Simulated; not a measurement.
# CaCs2F6In, r2SCAN with spin-orbit coupling: a self-consistent calculation at fixed positions

Program: an electronic-structure code (development build), plane waves with its own PAW datasets. The cell is a known structure type with other elements put in, then strained and with its atoms displaced. It was generated, and needn't be a real material.

## Input

Lengths are in Å, energies in eV and positions fractional. Keys for the starting density, mixing and convergence are left out.

```yaml
crystal:
  lattice:
    - [3.231465, 5.485786, 0.119498]
    - [-3.108297, 5.414675, 0.001677]
    - [0.095894, 0.05694, 5.135954]
  atoms:
    - { symbol: Ca, position: [0.994432, 0.99215, 0.492252] }
    - { symbol: Cs, position: [0.330537, 0.320366, 0.269333] }
    - { symbol: Cs, position: [0.660942, 0.671648, 0.731718] }
    - { symbol: F, position: [0.147603, 0.138667, 0.773511] }
    - { symbol: F, position: [0.718643, 0.118071, 0.753874] }
    - { symbol: F, position: [0.136828, 0.725631, 0.762656] }
    - { symbol: F, position: [0.286516, 0.857181, 0.237077] }
    - { symbol: F, position: [0.850416, 0.876989, 0.228693] }
    - { symbol: F, position: [0.8572, 0.26684, 0.24323] }
    - { symbol: In, position: [0.013128, 0.974739, 0.004245] }
kpoints:
  mp_grid: { grid: [3, 4, 4], shift: [0.0, 0.5, 0.0] }
magnetization:
  noncollinear: true
  spin_orbit: true
scf:
  occupations: { method: fermi_dirac, width: 0.0617 }
hamiltonian:
  pseudopotentials: { kind: paw_fr }
  xc: r2scan
basis:
  ecutwfc: 500
```

## Result

- Free energy: -23633.7908 eV per cell, -2363.3791 eV per atom (its zero depends on the PAW datasets)
- Energy extrapolated to zero smearing: -23633.7789 eV per cell
- Valence electrons: 83
- k-points at the start of the run: 24
- Spin: spinor wavefunctions, with every site's spin moment under 0.01 μB

Electrons near each atom are the smooth valence density's integral over a sphere (radii in Å: Ca 1.40, Cs 1.40, F 0.96, In 1.40). The spheres may overlap, only waves up to 11 Å⁻¹ are summed, and the values aren't ionic charges.

| Atom | Electrons |
|---|---|
| Ca 1 | 9.69 |
| Cs 2 | 6.70 |
| Cs 3 | 6.70 |
| F 4 | 6.79 |
| F 5 | 6.80 |
| F 6 | 6.90 |
| F 7 | 6.83 |
| F 8 | 6.91 |
| F 9 | 6.84 |
| In 10 | 12.98 |

Long-wave Fourier components of the smooth valence density, as its integral over the cell times exp(-iG·r), in electrons:

| h k l | d, Å | Re | Im |
|---|---|---|---|
| 1 0 0 | 5.530 | 25.7 | -0.51 |
| 1 1 0 | 5.448 | 25.9 | 2.04 |
| 0 1 0 | 5.426 | 29.0 | 2.08 |
| 0 0 1 | 5.132 | 4.42 | -0.63 |
| 1 0 1 | 3.845 | 3.64 | -1.87 |
| 1 1 1 | 3.777 | 3.50 | -1.75 |
| 0 1 -1 | 3.768 | 5.91 | 2.23 |
| 1 1 -1 | 3.696 | 3.14 | 1.65 |
| 0 1 1 | 3.690 | 2.14 | 0.72 |
| 1 0 -1 | 3.683 | 4.01 | -1.12 |
| 2 1 0 | 3.181 | 11.1 | 1.77 |
| 1 -1 0 | 3.168 | 12.2 | -0.36 |
| 1 2 0 | 3.122 | 12.3 | 4.90 |
| 2 0 0 | 2.765 | -4.77 | -0.72 |

This state isn't known to be the ground state.
